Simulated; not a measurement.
# Be2Co4, r2SCAN: a self-consistent calculation at fixed positions

Program: an electronic-structure code (development build), plane waves with its own PAW datasets. The cell is a known structure type with other elements put in, at an estimated volume. It was generated, and needn't be a real material.

## Input

Lengths are in Å, energies in eV and positions fractional. Keys for the starting density, mixing and convergence are left out.

```yaml
crystal:
  lattice:
    - [0.0, 3.090061, 3.090061]
    - [3.090061, 0.0, 3.090061]
    - [3.090061, 3.090061, 0.0]
  atoms:
    - { symbol: Be, position: [0.0, 0.0, 0.0] }
    - { symbol: Be, position: [0.25, 0.25, 0.25] }
    - { symbol: Co, position: [0.625, 0.625, 0.625] }
    - { symbol: Co, position: [0.125, 0.625, 0.625] }
    - { symbol: Co, position: [0.625, 0.625, 0.125] }
    - { symbol: Co, position: [0.625, 0.125, 0.625] }
kpoints:
  mp_grid: { grid: [5, 5, 5], shift: [0.0, 0.0, 0.0] }
magnetization:
  spin_polarized: false
scf:
  occupations: { method: fermi_dirac }
  lower_state_search: "off"
hamiltonian:
  pseudopotentials: { kind: paw }
  xc: r2scan
basis:
  ecutwfc: 500
```

## Result

- Free energy: -20709.5163 eV per cell, -3451.5861 eV per atom (its zero depends on the PAW datasets)
- Energy extrapolated to zero smearing: -20709.4026 eV per cell
- Valence electrons: 72
- k-points at the start of the run: 10
- Spin: not polarised

Electrons near each atom are the smooth valence density's integral over a sphere (radii in Å: Be 1.31, Co 1.39). The spheres may overlap, only waves up to 11 Å⁻¹ are summed, and the values aren't ionic charges.

| Atom | Electrons |
|---|---|
| Be 1 | 1.87 |
| Be 2 | 1.87 |
| Co 3 | 17.81 |
| Co 4 | 17.81 |
| Co 5 | 17.81 |
| Co 6 | 17.81 |

Long-wave Fourier components of the smooth valence density, as its integral over the cell times exp(-iG·r), in electrons:

| h k l | d, Å | Re | Im |
|---|---|---|---|
| 0 0 1 | 3.568 | -18.5 | 18.5 |
| 0 1 0 | 3.568 | -18.5 | 18.5 |
| 1 0 0 | 3.568 | -18.5 | 18.5 |
| 1 1 1 | 3.568 | -18.5 | -18.5 |
| 0 1 -1 | 2.185 | 0.16 | 0.00 |
| 1 0 -1 | 2.185 | 0.16 | 0.00 |
| 1 1 2 | 2.185 | 0.16 | 0.00 |
| 1 2 1 | 2.185 | 0.16 | 0.00 |
| 1 -1 0 | 2.185 | 0.16 | 0.00 |
| 2 1 1 | 2.185 | 0.16 | 0.00 |
| 0 1 2 | 1.863 | 12.6 | 12.6 |
| 0 2 1 | 1.863 | 12.6 | 12.6 |
| 1 0 2 | 1.863 | 12.6 | 12.6 |
| 1 1 -1 | 1.863 | 12.6 | -12.6 |

This state isn't known to be the ground state.
